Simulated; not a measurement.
# CH4, revPBE: a self-consistent calculation at fixed positions

Program: an electronic-structure code (development build), plane waves with its own PAW datasets. The system is an isolated atom, molecule or cluster in a periodic box.

## Input

Lengths are in Å, energies in eV and positions fractional. Keys for the starting density, mixing and convergence are left out.

```yaml
crystal:
  lattice:
    - [13.131892, 0.0, 0.0]
    - [0.0, 13.172901, 0.0]
    - [0.0, 0.0, 13.263122]
  atoms:
    - { symbol: C, position: [0.493907256, 0.512768839, 0.490673539] }
    - { symbol: H, position: [0.449870492, 0.439492477, 0.48572185] }
    - { symbol: H, position: [0.509046078, 0.535958222, 0.563497116] }
    - { symbol: H, position: [0.440864933, 0.560507523, 0.446794908] }
    - { symbol: H, position: [0.559135067, 0.501568396, 0.436502884] }
kpoints:
  mp_grid: { grid: [1, 1, 1], shift: [0.0, 0.0, 0.0] }
magnetization:
  spin_polarized: false
scf:
  occupations: { method: fermi_dirac }
  lower_state_search: "off"
hamiltonian:
  pseudopotentials: { kind: paw }
  xc: revpbe
basis:
  ecutwfc: 420
```

## Result

- Free energy: -316.9420 eV per cell, -63.3884 eV per atom (its zero depends on the PAW datasets)
- Energy extrapolated to zero smearing: -316.9420 eV per cell
- Valence electrons: 8
- k-points at the start of the run: 1
- Spin: not polarised

Electrons near each atom are the smooth valence density's integral over a sphere (radii in Å: C 1.06, H 0.66). The spheres may overlap, only waves up to 11 Å⁻¹ are summed, and the values aren't ionic charges.

| Atom | Electrons |
|---|---|
| C 1 | 4.57 |
| H 2 | 0.83 |
| H 3 | 0.94 |
| H 4 | 0.86 |
| H 5 | 0.83 |

Long-wave Fourier components of the smooth valence density, as its integral over the cell times exp(-iG·r), in electrons:

| h k l | d, Å | Re | Im |
|---|---|---|---|
| 0 0 1 | 13.263 | -7.60 | -0.63 |
| 0 1 0 | 13.173 | -7.62 | 0.54 |
| 1 0 0 | 13.132 | -7.61 | -0.39 |
| 0 1 1 | 9.346 | 7.27 | 0.10 |
| 0 1 -1 | 9.346 | 7.21 | -1.09 |
| 1 0 1 | 9.332 | 7.20 | 0.96 |
| 1 0 -1 | 9.332 | 7.26 | -0.18 |
| 1 1 0 | 9.300 | 7.28 | -0.18 |
| 1 -1 0 | 9.300 | 7.24 | 0.86 |
| 1 1 1 | 7.615 | -6.91 | -0.44 |
| 1 1 -1 | 7.615 | -6.91 | 0.70 |
| 1 -1 1 | 7.615 | -6.84 | -1.32 |
| 1 -1 -1 | 7.615 | -6.93 | -0.31 |
| 0 0 2 | 6.632 | 6.51 | 1.13 |

This state isn't known to be the ground state.
